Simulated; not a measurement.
# S2PtK2, BLYP: a self-consistent calculation at fixed positions

Program: an electronic-structure code (development build), plane waves with its own PAW datasets. The cell is a known structure type with other elements put in, at an estimated volume. It was generated, and needn't be a real material.

## Input

Lengths are in Å, energies in eV and positions fractional. Keys for the starting density, mixing and convergence are left out.

```yaml
crystal:
  lattice:
    - [0.0, 0.0, 3.538921]
    - [4.79796, -3.563226, 1.76946]
    - [4.79796, 3.563226, -1.76946]
  atoms:
    - { symbol: S, position: [0.705, 0.795, 0.205] }
    - { symbol: S, position: [0.295, 0.205, 0.795] }
    - { symbol: Pt, position: [0.0, 0.0, 0.0] }
    - { symbol: K, position: [0.5, 0.685, 0.685] }
    - { symbol: K, position: [0.5, 0.315, 0.315] }
kpoints:
  mp_grid: { grid: [6, 3, 3], shift: [0.5, 0.5, 0.5] }
magnetization:
  spin_polarized: false
scf:
  occupations: { method: fermi_dirac }
  lower_state_search: "off"
hamiltonian:
  pseudopotentials: { kind: paw }
  xc: blyp
basis:
  ecutwfc: 420
```

## Result

- Free energy: -17453.9726 eV per cell, -3490.7945 eV per atom (its zero depends on the PAW datasets)
- Energy extrapolated to zero smearing: -17453.9724 eV per cell
- Valence electrons: 48
- k-points at the start of the run: 18
- Spin: not polarised

Electrons near each atom are the smooth valence density's integral over a sphere (radii in Å: S 1.32, Pt 1.40, K 1.40). The spheres may overlap, only waves up to 11 Å⁻¹ are summed, and the values aren't ionic charges.

| Atom | Electrons |
|---|---|
| S 1 | 5.59 |
| S 2 | 5.59 |
| Pt 3 | 17.36 |
| K 4 | 7.85 |
| K 5 | 7.85 |

Long-wave Fourier components of the smooth valence density, as its integral over the cell times exp(-iG·r), in electrons:

| h k l | d, Å | Re | Im |
|---|---|---|---|
| 0 0 1 | 5.721 | 12.4 | 0.00 |
| 0 1 0 | 5.721 | 12.4 | 0.00 |
| 0 1 1 | 4.798 | 14.1 | 0.00 |
| 0 1 -1 | 3.563 | 18.1 | 0.00 |
| 1 0 -1 | 3.320 | 9.86 | 0.00 |
| 1 1 0 | 3.320 | 9.86 | 0.00 |
| 1 0 0 | 3.170 | -0.65 | 0.00 |
| 1 1 -1 | 3.170 | -0.65 | 0.00 |
| 0 1 2 | 2.918 | 21.0 | 0.00 |
| 0 2 1 | 2.918 | 21.0 | 0.00 |
| 0 0 2 | 2.861 | -0.39 | 0.00 |
| 0 2 0 | 2.861 | -0.39 | 0.00 |
| 1 1 1 | 2.645 | 14.6 | 0.00 |
| 1 2 0 | 2.645 | 14.6 | 0.00 |

This state isn't known to be the ground state.
